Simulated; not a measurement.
# AsLiS4Cu, r2SCAN +U: a self-consistent calculation at fixed positions

Program: an electronic-structure code (development build), plane waves with its own PAW datasets. The cell is a known structure type with other elements put in, at an estimated volume. It was generated, and needn't be a real material.

## Input

Lengths are in Å, energies in eV and positions fractional. Keys for the starting density, mixing and convergence are left out.

```yaml
crystal:
  lattice:
    - [0.0, 5.75050415, 0.0]
    - [5.75050415, 0.0, 0.0]
    - [2.87525207, 2.87525207, -4.4667134]
  atoms:
    - { symbol: As, position: [0.75, 0.25, 0.5], spin: 0.0 }
    - { symbol: Li, position: [0.5, 0.5, 0.0], spin: 0.0 }
    - { symbol: S, position: [0.412, 0.9223, 0.7304], spin: 0.0 }
    - { symbol: S, position: [0.0777, 0.1424, 0.2696], spin: 0.0 }
    - { symbol: S, position: [0.8576, 0.3473, 0.7304], spin: 0.0 }
    - { symbol: S, position: [0.6527, 0.588, 0.2696], spin: 0.0 }
    - { symbol: Cu, position: [0.0, 0.0, 0.0], spin: 1.0 }
kpoints:
  mp_grid: { grid: [4, 4, 4], shift: [0.0, 0.0, 0.5] }
magnetization:
  spin_polarized: true
scf:
  occupations: { method: fermi_dirac, width: 0.0583 }
hamiltonian:
  pseudopotentials: { kind: paw }
  xc: r2scan
  hubbard:
    projectors: all-electron-ortho-atomic
    sites: [{ species: Cu, l: d, u: 6.11, j: 0.42 }]
basis:
  ecutwfc: 500
```

## Result

- Free energy: -15325.4342 eV per cell, -2189.3477 eV per atom (its zero depends on the PAW datasets)
- Energy extrapolated to zero smearing: -15325.4210 eV per cell
- Valence electrons: 61
- k-points at the start of the run: 12
- Spin: collinear
- Total spin moment of the cell: about 0.9 μB

Electrons near each atom are the smooth valence density's integral over a sphere (radii in Å: As 1.40, Li 1.40, S 1.32, Cu 1.40). The spheres may overlap, only waves up to 11 Å⁻¹ are summed, and the values aren't ionic charges. The spin moments are the program's own, from other spheres that don't overlap.

| Atom | Electrons | Spin moment, μB |
|---|---|---|
| As 1 | 15.31 | 0.00 |
| Li 2 | 2.89 | 0.00 |
| S 3 | 5.52 | 0.10 |
| S 4 | 5.52 | 0.10 |
| S 5 | 5.52 | 0.10 |
| S 6 | 5.52 | 0.10 |
| Cu 7 | 18.62 | 0.22 |

Eigenvalues of the Hubbard occupation matrices (spin up; spin down):

- Cu 7 3d: 0.99 0.99 0.99 0.99 1.00; 0.81 0.99 0.99 0.99 0.99

Long-wave Fourier components of the smooth valence density, as its integral over the cell times exp(-iG·r), in electrons:

| h k l | d, Å | Re | Im |
|---|---|---|---|
| 0 1 0 | 4.835 | 15.0 | -15.0 |
| 0 1 1 | 4.835 | 15.0 | 15.0 |
| 1 0 0 | 4.835 | 15.0 | 15.0 |
| 1 0 1 | 4.835 | 15.0 | -15.0 |
| 0 0 1 | 4.467 | 4.67 | 0.00 |
| 1 1 1 | 4.066 | 6.19 | 0.00 |
| 1 -1 0 | 4.066 | 6.19 | 0.00 |
| 1 -1 1 | 3.007 | 26.4 | -9.99 |
| 1 -1 -1 | 3.007 | 26.4 | 9.99 |
| 1 1 0 | 3.007 | 26.4 | -9.99 |
| 1 1 2 | 3.007 | 26.4 | 9.99 |
| 0 2 1 | 2.875 | 16.9 | 0.00 |
| 2 0 1 | 2.875 | 16.9 | 0.00 |
| 0 1 2 | 2.644 | 11.7 | -8.03 |

This state isn't known to be the ground state.
